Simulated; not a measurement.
# S4Cu2Hg, PBE with spin-orbit coupling: a self-consistent calculation at fixed positions

Program: an electronic-structure code (development build), plane waves with its own PAW datasets. The cell is a crystal's, with a point defect. It was generated, and needn't be a real material.

## Input

Lengths are in Å, energies in eV and positions fractional. Keys for the starting density, mixing and convergence are left out.

```yaml
crystal:
  lattice:
    - [-0.173187, 5.416295, -0.243928]
    - [5.792449, -0.173187, -0.127362]
    - [2.934374, 2.860467, -5.582006]
  atoms:
    - { symbol: S, position: [0.394513, 0.419431, 0.695746] }
    - { symbol: S, position: [0.656793, 0.209244, 0.229328] }
    - { symbol: S, position: [0.818646, 0.822244, 0.756534] }
    - { symbol: S, position: [0.088113, 0.5483, 0.328213] }
    - { symbol: Cu, position: [0.785689, 0.247417, 0.49981], spin: 1, spin_axis: [0.42375, 0.41308, -0.8061] }
    - { symbol: Cu, position: [0.236397, 0.728283, 0.50291], spin: 1, spin_axis: [0.42375, 0.41308, -0.8061] }
    - { symbol: Hg, position: [0.012604, 0.960541, 0.04856] }
kpoints:
  mp_grid: { grid: [4, 4, 4], shift: [0.5, 0.0, 0.0] }
magnetization:
  noncollinear: true
  spin_orbit: true
scf:
  occupations: { method: fermi_dirac }
hamiltonian:
  pseudopotentials: { kind: paw_fr }
  xc: pbe
basis:
  ecutwfc: 420
```

## Result

- Free energy: -30710.6447 eV per cell, -4387.2350 eV per atom (its zero depends on the PAW datasets)
- Energy extrapolated to zero smearing: -30710.5345 eV per cell
- Valence electrons: 82
- k-points at the start of the run: 64
- Spin: spinor wavefunctions, with every site's spin moment under 0.01 μB

Electrons near each atom are the smooth valence density's integral over a sphere (radii in Å: S 1.32, Cu 1.40, Hg 1.40). The spheres may overlap, only waves up to 11 Å⁻¹ are summed, and the values aren't ionic charges.

| Atom | Electrons |
|---|---|
| S 1 | 5.17 |
| S 2 | 5.05 |
| S 3 | 5.04 |
| S 4 | 5.80 |
| Cu 5 | 19.12 |
| Cu 6 | 18.50 |
| Hg 7 | 18.49 |

Long-wave Fourier components of the smooth valence density, as its integral over the cell times exp(-iG·r), in electrons:

| h k l | d, Å | Re | Im |
|---|---|---|---|
| 0 0 1 | 5.375 | -21.2 | -4.45 |
| 0 1 1 | 5.198 | 16.8 | -0.24 |
| 1 0 1 | 5.006 | 9.74 | -5.45 |
| 0 1 0 | 4.988 | 8.92 | 2.75 |
| 1 0 0 | 4.653 | 20.9 | 0.94 |
| 1 -1 0 | 4.077 | -17.1 | 0.20 |
| 1 1 1 | 3.821 | -16.4 | -5.06 |
| 1 -1 1 | 3.303 | 39.8 | -2.03 |
| 1 1 2 | 3.268 | 41.8 | -16.6 |
| 1 -1 -1 | 3.196 | 43.3 | -15.5 |
| 1 0 2 | 3.119 | 15.0 | -7.37 |
| 0 1 2 | 3.115 | 9.83 | -4.68 |
| 0 1 -1 | 2.980 | 17.5 | 5.98 |
| 1 1 0 | 2.980 | 39.8 | 10.3 |

This state isn't known to be the ground state.
